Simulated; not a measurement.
# Y4F4S4, a composed functional: a self-consistent calculation at fixed positions

Program: an electronic-structure code (development build), plane waves with its own PAW datasets. The cell is a slab in vacuum. It was generated, and needn't be a real material.

## Input

Lengths are in Å, energies in eV and positions fractional. Keys for the starting density, mixing and convergence are left out.

```yaml
crystal:
  lattice:
    - [17.185937, 0.0, 0.0]
    - [-0.057912, 4.118199, 0.0]
    - [0.0, 0.0, 19.3709531]
  atoms:
    - { symbol: "Y", position: [0.999207, 0.930277, 0.44238901] }
    - { symbol: "Y", position: [0.507129, 0.941367, 0.43880133] }
    - { symbol: F, position: [0.251156, 0.966094, 0.43899533] }
    - { symbol: F, position: [0.746711, 0.89833, 0.44475772] }
    - { symbol: "Y", position: [0.249148, 0.897937, 0.55460901] }
    - { symbol: "Y", position: [0.750173, 0.347491, 0.49390398] }
    - { symbol: F, position: [0.734714, 0.862034, 0.56089161] }
    - { symbol: F, position: [0.240986, 0.448565, 0.49843877] }
    - { symbol: S, position: [0.07168, 0.917208, 0.56119867] }
    - { symbol: S, position: [0.576229, 0.380886, 0.49512973] }
    - { symbol: S, position: [0.413246, 0.85691, 0.55670774] }
    - { symbol: S, position: [0.910538, 0.426372, 0.49978129] }
kpoints:
  mp_grid: { grid: [1, 5, 1], shift: [0.0, 0.5, 0.0] }
magnetization:
  spin_polarized: false
scf:
  occupations: { method: fermi_dirac }
  lower_state_search: "off"
hamiltonian:
  pseudopotentials: { kind: paw }
  xc: { exchange: rpbe, correlation: pbe }
efield:
  axis: 3
  dipole_correction: true
basis:
  ecutwfc: 420
```

## Result

- Free energy: -22297.8293 eV per cell, -1858.1524 eV per atom (its zero depends on the PAW datasets)
- Energy extrapolated to zero smearing: -22297.7453 eV per cell
- Valence electrons: 96
- k-points at the start of the run: 3
- Spin: not polarised

Electrons near each atom are the smooth valence density's integral over a sphere (radii in Å: Y 1.40, F 0.96, S 1.32). The spheres may overlap, only waves up to 11 Å⁻¹ are summed, and the values aren't ionic charges.

| Atom | Electrons |
|---|---|
| Y 1 | 8.78 |
| Y 2 | 8.86 |
| F 3 | 6.65 |
| F 4 | 6.74 |
| Y 5 | 8.74 |
| Y 6 | 8.70 |
| F 7 | 6.68 |
| F 8 | 6.68 |
| S 9 | 5.16 |
| S 10 | 5.35 |
| S 11 | 5.14 |
| S 12 | 5.26 |

Long-wave Fourier components of the smooth valence density, as its integral over the cell times exp(-iG·r), in electrons:

| h k l | d, Å | Re | Im |
|---|---|---|---|
| 0 0 1 | 19.371 | -90.1 | -2.74 |
| 1 0 0 | 17.184 | -0.37 | 0.70 |
| 1 0 1 | 12.855 | 3.28 | -0.70 |
| 1 0 -1 | 12.855 | -2.69 | -1.53 |
| 0 0 2 | 9.685 | 74.1 | 5.03 |
| 2 0 0 | 8.592 | -15.8 | -2.02 |
| 1 0 2 | 8.438 | -5.36 | 1.52 |
| 1 0 -2 | 8.438 | 5.19 | 2.83 |
| 2 0 1 | 7.854 | 15.6 | -2.61 |
| 2 0 -1 | 7.854 | 15.6 | 6.29 |
| 0 0 3 | 6.457 | -52.1 | -6.67 |
| 2 0 2 | 6.428 | -14.8 | 6.45 |
| 2 0 -2 | 6.428 | -14.8 | -9.18 |
| 1 0 3 | 6.044 | 6.31 | -2.77 |

This state isn't known to be the ground state.
